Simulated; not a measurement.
# Pd2Mn6N2, PBE +U: a self-consistent calculation at fixed positions

Program: an electronic-structure code (development build), plane waves with its own PAW datasets. The cell is a slab in vacuum. It was generated, and needn't be a real material.

## Input

Lengths are in Å, energies in eV and positions fractional. Keys for the starting density, mixing and convergence are left out.

```yaml
crystal:
  lattice:
    - [3.958978, 0.0, 0.0]
    - [0.009468, 3.88674, 0.0]
    - [0.0, 0.0, 18.716853]
  atoms:
    - { symbol: Pd, position: [0.983028, 0.026726, 0.049038], spin: 1.0 }
    - { symbol: Pd, position: [0.986927, 0.048506, 0.253706], spin: -1.0 }
    - { symbol: Mn, position: [0.98754, 0.472386, 0.154861], spin: 4.5 }
    - { symbol: Mn, position: [0.990342, 0.579672, 0.35641], spin: -4.5 }
    - { symbol: Mn, position: [0.523359, 0.993041, 0.156028], spin: 4.5 }
    - { symbol: Mn, position: [0.442195, 0.040663, 0.362387], spin: -4.5 }
    - { symbol: Mn, position: [0.48955, 0.538413, 0.044824], spin: 4.5 }
    - { symbol: Mn, position: [0.575708, 0.557889, 0.256778], spin: -4.5 }
    - { symbol: "N", position: [0.545447, 0.5351, 0.164487] }
    - { symbol: "N", position: [0.449915, 0.528632, 0.355062] }
kpoints:
  mp_grid: { grid: [5, 5, 1], shift: [0.5, 0.5, 0.0] }
magnetization:
  spin_polarized: true
  magnetic_field: -101.24
scf:
  occupations: { method: fermi_dirac }
hamiltonian:
  pseudopotentials: { kind: paw }
  xc: pbe
  hubbard:
    projectors: all-electron-ortho-atomic
    sites: [{ species: Mn, l: d, u_eff: 6.76 }]
basis:
  ecutwfc: 420
```

## Result

- Free energy: -38089.2998 eV per cell, -3808.9300 eV per atom (its zero depends on the PAW datasets)
- Energy extrapolated to zero smearing: -38089.2733 eV per cell
- Valence electrons: 136
- k-points at the start of the run: 13
- Spin: collinear
- Total spin moment of the cell: about -0.4 μB

Electrons near each atom are the smooth valence density's integral over a sphere (radii in Å: Pd 1.40, Mn 1.40, N 1.02). The spheres may overlap, only waves up to 11 Å⁻¹ are summed, and the values aren't ionic charges. The spin moments are the program's own, from other spheres that don't overlap.

| Atom | Electrons | Spin moment, μB |
|---|---|---|
| Pd 1 | 17.32 | 0.08 |
| Pd 2 | 17.66 | 0.00 |
| Mn 3 | 14.99 | 3.41 |
| Mn 4 | 14.73 | 3.50 |
| Mn 5 | 14.98 | 3.43 |
| Mn 6 | 14.62 | -3.64 |
| Mn 7 | 13.92 | -4.27 |
| Mn 8 | 15.52 | -3.15 |
| N 9 | 5.46 | -0.09 |
| N 10 | 5.21 | 0.05 |

Long-wave Fourier components of the smooth valence density, as its integral over the cell times exp(-iG·r), in electrons:

| h k l | d, Å | Re | Im |
|---|---|---|---|
| 0 0 1 | 18.717 | 27.5 | -97.7 |
| 0 0 2 | 9.358 | -25.1 | -13.6 |
| 0 0 3 | 6.239 | 18.6 | -13.8 |
| 0 0 4 | 4.679 | -9.89 | -19.7 |
| 1 0 0 | 3.959 | -1.42 | 6.39 |
| 0 1 0 | 3.887 | -2.25 | 3.29 |
| 1 0 1 | 3.873 | 8.75 | 6.76 |
| 1 0 -1 | 3.873 | -3.94 | 4.27 |
| 0 1 1 | 3.806 | 4.09 | 0.64 |
| 0 1 -1 | 3.806 | -0.65 | -4.65 |
| 0 0 5 | 3.743 | 11.1 | 2.68 |
| 1 0 2 | 3.646 | 7.80 | -8.31 |
| 1 0 -2 | 3.646 | -7.84 | -4.77 |
| 0 1 2 | 3.590 | -1.28 | -1.82 |

This state isn't known to be the ground state.
